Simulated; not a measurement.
# N2F6H6Mg2, r2SCAN: a self-consistent calculation at fixed positions

Program: an electronic-structure code (development build), plane waves with its own PAW datasets. The cell is a known structure type with other elements put in, at an estimated volume. It was generated, and needn't be a real material.

## Input

Lengths are in Å, energies in eV and positions fractional. Keys for the starting density, mixing and convergence are left out.

```yaml
crystal:
  lattice:
    - [-5.439926, 0.0, 0.0]
    - [0.0, -5.439926, 0.0]
    - [0.0, 2.719963, 4.927498]
  atoms:
    - { symbol: "N", position: [0.769, 0.34, 0.18] }
    - { symbol: "N", position: [0.231, 0.84, 0.18] }
    - { symbol: F, position: [0.7237, 0.958, 0.416] }
    - { symbol: F, position: [0.2763, 0.458, 0.416] }
    - { symbol: F, position: [0.5, 0.4076, 0.8152] }
    - { symbol: F, position: [0.5, 0.9076, 0.8152] }
    - { symbol: H, position: [0.717293, 0.545503, 0.270156] }
    - { symbol: H, position: [0.282707, 0.724653, 0.270156] }
    - { symbol: H, position: [0.282707, 0.045503, 0.270156] }
    - { symbol: H, position: [0.717293, 0.224653, 0.270156] }
    - { symbol: Mg, position: [0.7495, 0.1532, 0.8064] }
    - { symbol: Mg, position: [0.2505, 0.6532, 0.8064] }
    - { symbol: H, position: [0.935, 0.367, 0.234] }
    - { symbol: H, position: [0.065, 0.867, 0.234] }
    - { symbol: F, position: [0.0, 0.3878, 0.7756] }
    - { symbol: F, position: [0.0, 0.8878, 0.7756] }
kpoints:
  mp_grid: { grid: [4, 4, 4], shift: [0.5, 0.0, 0.5] }
magnetization:
  spin_polarized: false
scf:
  occupations: { method: fermi_dirac }
  lower_state_search: "off"
hamiltonian:
  pseudopotentials: { kind: paw }
  xc: r2scan
basis:
  ecutwfc: 500
```

## Result

- Free energy: -9582.0779 eV per cell, -598.8799 eV per atom (its zero depends on the PAW datasets)
- Energy extrapolated to zero smearing: -9581.8901 eV per cell
- Valence electrons: 78
- k-points at the start of the run: 12
- Spin: not polarised

Electrons near each atom are the smooth valence density's integral over a sphere (radii in Å: N 1.02, F 0.96, H 0.66, Mg 1.40). The spheres may overlap, only waves up to 11 Å⁻¹ are summed, and the values aren't ionic charges.

| Atom | Electrons |
|---|---|
| N 1 | 5.61 |
| N 2 | 5.61 |
| F 3 | 6.64 |
| F 4 | 6.64 |
| F 5 | 6.69 |
| F 6 | 6.69 |
| H 7 | 0.94 |
| H 8 | 0.94 |
| H 9 | 0.94 |
| H 10 | 0.94 |
| Mg 11 | 10.64 |
| Mg 12 | 10.64 |
| H 13 | 1.12 |
| H 14 | 1.12 |
| F 15 | 6.70 |
| F 16 | 6.70 |

Long-wave Fourier components of the smooth valence density, as its integral over the cell times exp(-iG·r), in electrons:

| h k l | d, Å | Re | Im |
|---|---|---|---|
| 1 0 0 | 5.440 | -0.37 | 0.00 |
| 0 0 1 | 4.928 | 5.46 | 21.6 |
| 1 0 1 | 3.652 | -0.60 | 0.31 |
| 1 0 -1 | 3.652 | -0.60 | -0.31 |
| 1 1 0 | 3.583 | 17.2 | 14.5 |
| 1 1 -1 | 3.583 | 17.2 | -14.5 |
| 1 -1 0 | 3.583 | -17.2 | 14.5 |
| 1 -1 1 | 3.583 | -17.2 | -14.5 |
| 0 2 -1 | 2.720 | -10.1 | 0.00 |
| 2 0 0 | 2.720 | -10.1 | 0.00 |
| 1 1 1 | 2.498 | 1.85 | -0.81 |
| 1 1 -2 | 2.498 | 1.85 | 0.81 |
| 1 -1 2 | 2.498 | -1.85 | 0.81 |
| 1 -1 -1 | 2.498 | -1.85 | -0.81 |

This state isn't known to be the ground state.
